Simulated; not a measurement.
# O6B2Tl6, a composed functional: a self-consistent calculation at fixed positions

Program: an electronic-structure code (development build), plane waves with its own PAW datasets. The cell is a slab in vacuum. It was generated, and needn't be a real material.

## Input

Lengths are in Å, energies in eV and positions fractional. Keys for the starting density, mixing and convergence are left out.

```yaml
crystal:
  lattice:
    - [9.282694, 0.0, 0.0]
    - [-4.236368, -8.001212, 0.0]
    - [0.0, 0.0, 18.99559549]
  atoms:
    - { symbol: O, position: [0.156964, 0.564839, 0.54606729] }
    - { symbol: O, position: [0.561284, 0.407294, 0.45662776] }
    - { symbol: O, position: [0.417586, 0.836963, 0.54791501] }
    - { symbol: O, position: [0.845202, 0.422959, 0.45502603] }
    - { symbol: O, position: [0.431778, 0.582533, 0.55178776] }
    - { symbol: O, position: [0.602088, 0.159749, 0.44747215] }
    - { symbol: B, position: [0.336659, 0.646451, 0.55207736] }
    - { symbol: B, position: [0.681349, 0.345381, 0.45828455] }
    - { symbol: Tl, position: [0.371322, 0.304296, 0.54810164] }
    - { symbol: Tl, position: [0.315777, 0.951486, 0.44953367] }
    - { symbol: Tl, position: [0.951134, 0.645352, 0.55252785] }
    - { symbol: Tl, position: [0.6431, 0.698459, 0.45349295] }
    - { symbol: Tl, position: [0.710559, 0.062242, 0.54859574] }
    - { symbol: Tl, position: [0.065671, 0.352779, 0.44803276] }
kpoints:
  mp_grid: { grid: [3, 3, 1], shift: [0.5, 0.5, 0.0] }
magnetization:
  spin_polarized: false
scf:
  occupations: { method: gaussian, width: 0.0252 }
  lower_state_search: "off"
hamiltonian:
  pseudopotentials: { kind: paw }
  xc: { exchange: r2scan, correlation: pbe }
efield:
  axis: 3
  dipole_correction: true
basis:
  ecutwfc: 500
```

## Result

- Free energy: -72465.7690 eV per cell, -5176.1264 eV per atom (its zero depends on the PAW datasets)
- Energy extrapolated to zero smearing: -72465.7690 eV per cell
- Valence electrons: 120
- k-points at the start of the run: 5
- Spin: not polarised

Electrons near each atom are the smooth valence density's integral over a sphere (radii in Å: O 0.95, B 1.15, Tl 1.40). The spheres may overlap, only waves up to 11 Å⁻¹ are summed, and the values aren't ionic charges.

| Atom | Electrons |
|---|---|
| O 1 | 5.76 |
| O 2 | 5.78 |
| O 3 | 5.70 |
| O 4 | 5.86 |
| O 5 | 5.97 |
| O 6 | 5.73 |
| B 7 | 4.95 |
| B 8 | 4.67 |
| Tl 9 | 11.21 |
| Tl 10 | 11.14 |
| Tl 11 | 11.15 |
| Tl 12 | 11.15 |
| Tl 13 | 11.13 |
| Tl 14 | 11.14 |

Long-wave Fourier components of the smooth valence density, as its integral over the cell times exp(-iG·r), in electrons:

| h k l | d, Å | Re | Im |
|---|---|---|---|
| 0 0 1 | 18.996 | -113 | 0.39 |
| 0 0 2 | 9.498 | 92.2 | -0.66 |
| 1 0 0 | 8.204 | -17.6 | 0.57 |
| 0 1 0 | 8.001 | -17.0 | -1.73 |
| 1 -1 0 | 7.851 | -16.0 | 1.49 |
| 1 0 1 | 7.531 | 20.1 | -0.57 |
| 1 0 -1 | 7.531 | 13.4 | -0.75 |
| 0 1 1 | 7.374 | 11.4 | 0.64 |
| 0 1 -1 | 7.374 | 21.0 | 2.66 |
| 1 -1 1 | 7.256 | 11.7 | -0.92 |
| 1 -1 -1 | 7.256 | 18.4 | -1.82 |
| 0 0 3 | 6.332 | -63.3 | 0.72 |
| 1 0 2 | 6.208 | -20.8 | 0.72 |
| 1 0 -2 | 6.208 | -7.81 | 1.07 |

This state isn't known to be the ground state.
